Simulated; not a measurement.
# Ni8Tm2B2, PBE: a self-consistent calculation at fixed positions

Program: an electronic-structure code (development build), plane waves with its own PAW datasets. The cell is disordered. It was generated, and needn't be a real material.

## Input

Lengths are in Å, energies in eV and positions fractional. Keys for the starting density, mixing and convergence are left out.

```yaml
crystal:
  lattice:
    - [4.910956, 0.201609, 0.243222]
    - [-0.633394, 5.420679, 0.039486]
    - [1.21693, 0.577822, 6.160522]
  atoms:
    - { symbol: Ni, position: [0.631157, 0.572988, 0.006119] }
    - { symbol: Ni, position: [0.394352, 0.641687, 0.573507] }
    - { symbol: Tm, position: [0.157588, 0.751857, 0.96538] }
    - { symbol: Ni, position: [0.413318, 0.19573, 0.981841] }
    - { symbol: Ni, position: [0.961616, 0.406872, 0.752434] }
    - { symbol: Ni, position: [0.839148, 0.113672, 0.034917] }
    - { symbol: Ni, position: [0.850456, 0.76165, 0.378012] }
    - { symbol: Ni, position: [0.484337, 0.983141, 0.33096] }
    - { symbol: Ni, position: [0.607887, 0.990365, 0.671604] }
    - { symbol: B, position: [0.623463, 0.364156, 0.61738] }
    - { symbol: B, position: [0.330479, 0.63675, 0.276073] }
    - { symbol: Tm, position: [0.04186, 0.240955, 0.365096] }
kpoints:
  mp_grid: { grid: [4, 4, 3], shift: [0.5, 0.0, 0.0] }
magnetization:
  spin_polarized: false
scf:
  occupations: { method: fermi_dirac }
  lower_state_search: "off"
hamiltonian:
  pseudopotentials: { kind: paw }
  xc: pbe
basis:
  ecutwfc: 420
```

## Result

- Free energy: -72848.7072 eV per cell, -6070.7256 eV per atom (its zero depends on the PAW datasets)
- Energy extrapolated to zero smearing: -72848.1870 eV per cell
- Valence electrons: 196
- k-points at the start of the run: 24
- Spin: not polarised

Electrons near each atom are the smooth valence density's integral over a sphere (radii in Å: Ni 1.38, Tm 1.40, B 1.15). The spheres may overlap, only waves up to 11 Å⁻¹ are summed, and the values aren't ionic charges.

| Atom | Electrons |
|---|---|
| Ni 1 | 17.82 |
| Ni 2 | 18.23 |
| Tm 3 | 21.28 |
| Ni 4 | 17.82 |
| Ni 5 | 17.92 |
| Ni 6 | 17.85 |
| Ni 7 | 17.71 |
| Ni 8 | 18.03 |
| Ni 9 | 17.90 |
| B 10 | 2.74 |
| B 11 | 2.84 |
| Tm 12 | 21.21 |

Long-wave Fourier components of the smooth valence density, as its integral over the cell times exp(-iG·r), in electrons:

| h k l | d, Å | Re | Im |
|---|---|---|---|
| 0 0 1 | 6.086 | 11.1 | -1.50 |
| 0 1 0 | 5.417 | 11.3 | 3.87 |
| 1 0 0 | 4.749 | -5.39 | 10.7 |
| 1 0 1 | 4.307 | 2.00 | -8.91 |
| 0 1 1 | 4.257 | -4.78 | -29.2 |
| 0 1 -1 | 3.864 | -2.60 | 9.45 |
| 1 -1 0 | 3.755 | -22.3 | 23.8 |
| 1 1 0 | 3.412 | -11.8 | -6.50 |
| 1 -1 1 | 3.402 | -3.80 | -61.0 |
| 1 0 -1 | 3.357 | 0.31 | 6.74 |
| 1 1 1 | 3.341 | 22.5 | 19.0 |
| 0 0 2 | 3.043 | 31.0 | 21.0 |
| 1 -1 -1 | 3.023 | 4.20 | -10.4 |
| 1 0 2 | 2.917 | -5.30 | 19.9 |

This state isn't known to be the ground state.
